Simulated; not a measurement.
# CeIr2Si2, PBE: a self-consistent calculation at fixed positions

Program: an electronic-structure code (development build), plane waves with its own PAW datasets. The cell matches entry 1535978 of the Crystallography Open Database, at 1.039 times its volume per atom.

## Input

Lengths are in Å, energies in eV and positions fractional. Keys for the starting density, mixing and convergence are left out.

```yaml
crystal:
  lattice:
    - [0.0, 4.140424, 0.0]
    - [4.140424, 0.0, 0.0]
    - [2.070212, 2.070212, -5.149755]
  atoms:
    - { symbol: Ce, position: [0.0, 0.0, 0.0] }
    - { symbol: Ir, position: [0.75, 0.25, 0.5] }
    - { symbol: Ir, position: [0.25, 0.75, 0.5] }
    - { symbol: Si, position: [0.3758, 0.3758, 0.2484] }
    - { symbol: Si, position: [0.6242, 0.6242, 0.7516] }
kpoints:
  mp_grid: { grid: [5, 5, 4], shift: [0.0, 0.0, 0.0] }
magnetization:
  spin_polarized: false
scf:
  occupations: { method: fermi_dirac }
  lower_state_search: "off"
hamiltonian:
  pseudopotentials: { kind: paw }
  xc: pbe
basis:
  ecutwfc: 420
```

## Result

- Free energy: -31723.0340 eV per cell, -6344.6068 eV per atom (its zero depends on the PAW datasets)
- Energy extrapolated to zero smearing: -31722.9348 eV per cell
- Valence electrons: 54
- k-points at the start of the run: 33
- Spin: not polarised

Electrons near each atom are the smooth valence density's integral over a sphere (radii in Å: Ce 1.40, Ir 1.40, Si 1.40). The spheres may overlap, only waves up to 11 Å⁻¹ are summed, and the values aren't ionic charges.

| Atom | Electrons |
|---|---|
| Ce 1 | 9.31 |
| Ir 2 | 16.15 |
| Ir 3 | 16.15 |
| Si 4 | 3.85 |
| Si 5 | 3.85 |

Long-wave Fourier components of the smooth valence density, as its integral over the cell times exp(-iG·r), in electrons:

| h k l | d, Å | Re | Im |
|---|---|---|---|
| 0 0 1 | 5.150 | -19.6 | 0.00 |
| 0 1 0 | 3.842 | 3.85 | 0.00 |
| 0 1 1 | 3.842 | 3.85 | 0.00 |
| 1 0 0 | 3.842 | 3.85 | 0.00 |
| 1 0 1 | 3.842 | 3.85 | 0.00 |
| 1 1 1 | 2.928 | -13.2 | 0.00 |
| 1 -1 0 | 2.928 | -13.2 | 0.00 |
| 0 1 2 | 2.643 | 4.51 | 0.00 |
| 0 1 -1 | 2.643 | 4.51 | 0.00 |
| 1 0 2 | 2.643 | 4.51 | 0.00 |
| 1 0 -1 | 2.643 | 4.51 | 0.00 |
| 0 0 2 | 2.575 | 18.6 | 0.00 |
| 1 1 0 | 2.545 | 19.7 | 0.00 |
| 1 1 2 | 2.545 | 19.7 | 0.00 |

This state isn't known to be the ground state.
